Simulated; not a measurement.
# HfF2Rh3Fe3, r2SCAN: a self-consistent calculation at fixed positions

Program: an electronic-structure code (development build), plane waves with its own PAW datasets. The cell is a stack of two films. It was generated, and needn't be a real material.

## Input

Lengths are in Å, energies in eV and positions fractional. Keys for the starting density, mixing and convergence are left out.

```yaml
crystal:
  lattice:
    - [3.441058, -0.002567, -0.038638]
    - [0.97017, 3.23738, 0.025641]
    - [-0.130471, 0.133574, 11.557639]
  atoms:
    - { symbol: Hf, position: [0.434421, 0.579409, 0.162368], spin: 0.0 }
    - { symbol: F, position: [0.786687, 0.896159, 0.250333], spin: 0.0 }
    - { symbol: F, position: [0.104918, 0.22237, 0.079254], spin: 0.0 }
    - { symbol: Rh, position: [0.612407, 0.258249, 0.388577], spin: 1.0 }
    - { symbol: Rh, position: [0.61747, 0.247786, 0.606936], spin: 1.0 }
    - { symbol: Rh, position: [0.614202, 0.233842, 0.815679], spin: 1.0 }
    - { symbol: Fe, position: [0.122174, 0.736828, 0.499445], spin: 4.0 }
    - { symbol: Fe, position: [0.126794, 0.756776, 0.714821], spin: 4.0 }
    - { symbol: Fe, position: [0.138657, 0.736916, 0.923155], spin: 4.0 }
kpoints:
  mp_grid: { grid: [6, 6, 2], shift: [0.5, 0.0, 0.0] }
magnetization:
  spin_polarized: true
scf:
  occupations: { method: fermi_dirac }
hamiltonian:
  pseudopotentials: { kind: paw }
  xc: r2scan
basis:
  ecutwfc: 500
```

## Result

- Free energy: -50052.0844 eV per cell, -5561.3427 eV per atom (its zero depends on the PAW datasets)
- Energy extrapolated to zero smearing: -50051.9732 eV per cell
- Valence electrons: 139
- k-points at the start of the run: 36
- Spin: collinear
- Total spin moment of the cell: about 10.8 μB

Electrons near each atom are the smooth valence density's integral over a sphere (radii in Å: Hf 1.40, F 0.96, Rh 1.40, Fe 1.40). The spheres may overlap, only waves up to 11 Å⁻¹ are summed, and the values aren't ionic charges. The spin moments are the program's own, from other spheres that don't overlap.

| Atom | Electrons | Spin moment, μB |
|---|---|---|
| Hf 1 | 23.99 | -0.26 |
| F 2 | 6.82 | -0.03 |
| F 3 | 6.77 | -0.03 |
| Rh 4 | 16.44 | 0.45 |
| Rh 5 | 16.66 | 0.76 |
| Rh 6 | 16.59 | 0.77 |
| Fe 7 | 15.74 | 3.22 |
| Fe 8 | 15.99 | 3.09 |
| Fe 9 | 15.45 | 3.16 |

Long-wave Fourier components of the smooth valence density, as its integral over the cell times exp(-iG·r), in electrons:

| h k l | d, Å | Re | Im |
|---|---|---|---|
| 0 0 1 | 11.553 | -4.92 | 5.58 |
| 0 0 2 | 5.777 | -7.86 | -8.70 |
| 0 0 3 | 3.851 | -22.7 | -2.78 |
| 1 0 0 | 3.296 | -12.6 | -8.55 |
| 0 1 0 | 3.237 | -11.5 | 7.99 |
| 1 0 -1 | 3.193 | -1.88 | -28.1 |
| 1 0 1 | 3.146 | 4.40 | 1.60 |
| 0 1 1 | 3.136 | -5.39 | 18.9 |
| 0 1 -1 | 3.099 | -7.66 | -1.56 |
| 1 0 -2 | 2.898 | 25.3 | -17.9 |
| 0 0 4 | 2.888 | -12.6 | 16.3 |
| 0 1 2 | 2.852 | 6.53 | 12.0 |
| 1 0 2 | 2.829 | 5.23 | -4.12 |
| 0 1 -2 | 2.797 | -5.52 | -10.8 |

This state isn't known to be the ground state.
